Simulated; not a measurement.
# Cd8Au4, r2SCAN with spin-orbit coupling: a self-consistent calculation at fixed positions

Program: an electronic-structure code (development build), plane waves with its own PAW datasets. The cell is a known structure type with other elements put in, at an estimated volume. It was generated, and needn't be a real material.

## Input

Lengths are in Å, energies in eV and positions fractional. Keys for the starting density, mixing and convergence are left out.

```yaml
crystal:
  lattice:
    - [5.779167, 0.0, 0.0]
    - [0.0, 7.429124, 0.0]
    - [-1.385419, 0.0, 5.770684]
  atoms:
    - { symbol: Cd, position: [0.017, 0.085, 0.269] }
    - { symbol: Cd, position: [0.983, 0.585, 0.231] }
    - { symbol: Cd, position: [0.983, 0.915, 0.731] }
    - { symbol: Cd, position: [0.017, 0.415, 0.769] }
    - { symbol: Cd, position: [0.54, 0.332, 0.263] }
    - { symbol: Cd, position: [0.46, 0.832, 0.237] }
    - { symbol: Cd, position: [0.46, 0.668, 0.737] }
    - { symbol: Cd, position: [0.54, 0.168, 0.763] }
    - { symbol: Au, position: [0.236, 0.628, 0.997] }
    - { symbol: Au, position: [0.764, 0.128, 0.503] }
    - { symbol: Au, position: [0.764, 0.372, 0.003] }
    - { symbol: Au, position: [0.236, 0.872, 0.497] }
kpoints:
  mp_grid: { grid: [3, 3, 3], shift: [0.5, 0.5, 0.5] }
magnetization:
  noncollinear: true
  spin_orbit: true
scf:
  occupations: { method: methfessel_paxton, width: 0.0266 }
hamiltonian:
  pseudopotentials: { kind: paw_fr }
  xc: r2scan
basis:
  ecutwfc: 500
```

## Result

- Free energy: -118616.4870 eV per cell, -9884.7072 eV per atom (its zero depends on the PAW datasets)
- Energy extrapolated to zero smearing: -118616.4867 eV per cell
- Valence electrons: 236
- k-points at the start of the run: 10
- Spin: spinor wavefunctions, with every site's spin moment under 0.01 μB

Electrons near each atom are the smooth valence density's integral over a sphere (radii in Å: Cd 1.40, Au 1.40). The spheres may overlap, only waves up to 11 Å⁻¹ are summed, and the values aren't ionic charges.

| Atom | Electrons |
|---|---|
| Cd 1 | 19.33 |
| Cd 2 | 19.33 |
| Cd 3 | 19.33 |
| Cd 4 | 19.33 |
| Cd 5 | 19.31 |
| Cd 6 | 19.31 |
| Cd 7 | 19.31 |
| Cd 8 | 19.31 |
| Au 9 | 18.81 |
| Au 10 | 18.81 |
| Au 11 | 18.81 |
| Au 12 | 18.81 |

Long-wave Fourier components of the smooth valence density, as its integral over the cell times exp(-iG·r), in electrons:

| h k l | d, Å | Re | Im |
|---|---|---|---|
| 1 0 0 | 5.620 | 7.54 | 0.00 |
| 0 1 1 | 4.557 | -46.5 | 0.00 |
| 0 1 -1 | 4.557 | -46.5 | 0.00 |
| 1 1 0 | 4.482 | 54.2 | 0.00 |
| 1 -1 0 | 4.482 | -54.2 | 0.00 |
| 1 1 -1 | 3.910 | 1.82 | 0.00 |
| 1 -1 -1 | 3.910 | 1.82 | 0.00 |
| 0 2 0 | 3.715 | -4.07 | 0.00 |
| 1 1 1 | 3.258 | -23.8 | 0.00 |
| 1 -1 1 | 3.258 | -23.8 | 0.00 |
| 0 2 1 | 3.123 | 0.05 | 0.00 |
| 0 2 -1 | 3.123 | -0.05 | 0.00 |
| 1 2 0 | 3.099 | 53.6 | 0.00 |
| 1 -2 0 | 3.099 | 53.6 | 0.00 |

This state isn't known to be the ground state.
